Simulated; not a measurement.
# RbAs2Yb, PBE +U with spin-orbit coupling: a self-consistent calculation at fixed positions

Program: an electronic-structure code (development build), plane waves with its own PAW datasets. The cell is a known structure type with other elements put in, then strained and with its atoms displaced. It was generated, and needn't be a real material.

## Input

Lengths are in Å, energies in eV and positions fractional. Keys for the starting density, mixing and convergence are left out.

```yaml
crystal:
  lattice:
    - [1.869921, 3.242362, -0.00099]
    - [-1.860561, 3.236958, 0.001926]
    - [-0.008606, -2.158757, 7.050992]
  atoms:
    - { symbol: Rb, position: [0.974977, 0.051732, 0.009288] }
    - { symbol: As, position: [0.24114, 0.219397, 0.667324] }
    - { symbol: As, position: [0.759184, 0.768618, 0.31099] }
    - { symbol: Yb, position: [0.552153, 0.487366, 0.502243], spin: 1, spin_axis: [-0.00117, -0.29275, 0.95619] }
kpoints:
  mp_grid: { grid: [6, 6, 3], shift: [0.5, 0.0, 0.5] }
magnetization:
  noncollinear: true
  spin_orbit: true
scf:
  occupations: { method: fermi_dirac }
hamiltonian:
  pseudopotentials: { kind: paw_fr }
  xc: pbe
  hubbard:
    projectors: all-electron-ortho-atomic
    sites: [{ species: Yb, l: f, u_eff: 7.48 }]
basis:
  ecutwfc: 420
```

## Result

- Free energy: -26789.0130 eV per cell, -6697.2532 eV per atom (its zero depends on the PAW datasets)
- Energy extrapolated to zero smearing: -26788.9742 eV per cell
- Valence electrons: 63
- k-points at the start of the run: 108
- Spin: spinor wavefunctions
- Total spin moment of the cell: about (0.0, 0.0, 0.0) μB

Electrons near each atom are the smooth valence density's integral over a sphere (radii in Å: Rb 1.40, As 1.40, Yb 1.40). The spheres may overlap, only waves up to 11 Å⁻¹ are summed, and the values aren't ionic charges. The spin moments are the program's own, under a smooth weight round each atom that overlaps its neighbours', so an atom can show some of a neighbour's spin and they needn't add up to the total.

| Atom | Electrons | Spin moment (x, y, z), μB |
|---|---|---|
| Rb 1 | 7.60 | 0.00, 0.00, 0.00 |
| As 2 | 14.50 | 0.00, 0.00, 0.00 |
| As 3 | 14.41 | 0.00, 0.00, 0.00 |
| Yb 4 | 22.71 | 0.02, 0.01, 0.00 |

Eigenvalues of the Hubbard occupation matrices (spin and orbital together):

- Yb 4 4f: 0.02 0.99 0.99 1.00 1.00 1.00 1.00 1.00 1.00 1.00 1.00 1.00 1.00 1.00

Long-wave Fourier components of the smooth valence density, as its integral over the cell times exp(-iG·r), in electrons:

| h k l | d, Å | Re | Im |
|---|---|---|---|
| 0 0 1 | 7.051 | -26.6 | -0.95 |
| 0 0 2 | 3.526 | 8.97 | -2.96 |
| 1 1 -1 | 3.202 | -6.94 | 3.30 |
| 1 0 0 | 3.199 | -10.4 | 6.19 |
| 0 1 0 | 3.193 | -9.33 | -2.67 |
| 1 1 0 | 3.098 | 0.26 | -5.56 |
| 1 0 -1 | 3.096 | 1.07 | -2.91 |
| 0 1 -1 | 3.087 | 1.04 | 1.00 |
| 1 1 -2 | 2.762 | 33.4 | -5.05 |
| 1 0 1 | 2.759 | 34.8 | -3.67 |
| 0 1 1 | 2.758 | 34.4 | 1.30 |
| 1 1 1 | 2.572 | 0.12 | 4.25 |
| 1 0 -2 | 2.572 | 2.57 | 3.38 |
| 0 1 -2 | 2.565 | 0.88 | -3.47 |

This state isn't known to be the ground state.
